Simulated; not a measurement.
# K2Au2S2, PBEsol with spin-orbit coupling: a self-consistent calculation at fixed positions

Program: an electronic-structure code (development build), plane waves with its own PAW datasets. The cell is a known structure type with other elements put in, at an estimated volume, with no exact symmetry. It was generated, and needn't be a real material.

## Input

Lengths are in Å, energies in eV and positions fractional. Keys for the starting density, mixing and convergence are left out.

```yaml
crystal:
  lattice:
    - [3.15051581, 3.97865988, -0.00171675]
    - [3.19942853, -4.01793936, -0.0306817]
    - [0.03350917, -0.02405653, -6.77721255]
  atoms:
    - { symbol: K, position: [0.369196, 0.652539, 0.756671] }
    - { symbol: K, position: [0.653425, 0.389657, 0.263148] }
    - { symbol: Au, position: [0.998267, 0.992369, 0.010886] }
    - { symbol: Au, position: [0.975943, 0.979206, 0.491405] }
    - { symbol: S, position: [0.79065, 0.223166, 0.747639] }
    - { symbol: S, position: [0.221788, 0.778701, 0.235194] }
kpoints:
  mp_grid: { grid: [4, 4, 3], shift: [0.0, 0.0, 0.0] }
magnetization:
  noncollinear: true
  spin_orbit: true
scf:
  occupations: { method: fermi_dirac }
hamiltonian:
  pseudopotentials: { kind: paw_fr }
  xc: pbesol
basis:
  ecutwfc: 420
```

## Result

- Free energy: -30893.3331 eV per cell, -5148.8889 eV per atom (its zero depends on the PAW datasets)
- Energy extrapolated to zero smearing: -30893.3331 eV per cell
- Valence electrons: 68
- k-points at the start of the run: 26
- Spin: spinor wavefunctions, with every site's spin moment under 0.01 μB

Electrons near each atom are the smooth valence density's integral over a sphere (radii in Å: K 1.40, Au 1.40, S 1.32). The spheres may overlap, only waves up to 11 Å⁻¹ are summed, and the values aren't ionic charges.

| Atom | Electrons |
|---|---|
| K 1 | 7.83 |
| K 2 | 7.83 |
| Au 3 | 17.85 |
| Au 4 | 17.76 |
| S 5 | 5.24 |
| S 6 | 5.32 |

Long-wave Fourier components of the smooth valence density, as the integral over the cell of the density times exp(-iG·r), in electrons:

| h k l | d, Å | Re | Im |
|---|---|---|---|
| 0 0 1 | 6.777 | 0.07 | -2.04 |
| 0 1 0 | 5.002 | 23.7 | 4.05 |
| 1 0 0 | 4.943 | 24.6 | 3.09 |
| 0 1 1 | 4.048 | -1.00 | -0.81 |
| 0 1 -1 | 4.001 | 1.81 | 0.36 |
| 1 0 1 | 4.000 | 2.68 | -5.18 |
| 1 -1 0 | 3.998 | 19.5 | -0.11 |
| 1 0 -1 | 3.987 | -2.07 | -0.88 |
| 1 -1 -1 | 3.454 | 13.2 | 2.04 |
| 1 -1 1 | 3.433 | -13.7 | -2.38 |
| 0 0 2 | 3.388 | 8.13 | 0.33 |
| 1 1 0 | 3.175 | 39.6 | 1.78 |
| 1 1 1 | 2.886 | 0.18 | -3.58 |
| 1 1 -1 | 2.864 | 0.62 | -1.14 |

This state isn't known to be the ground state.
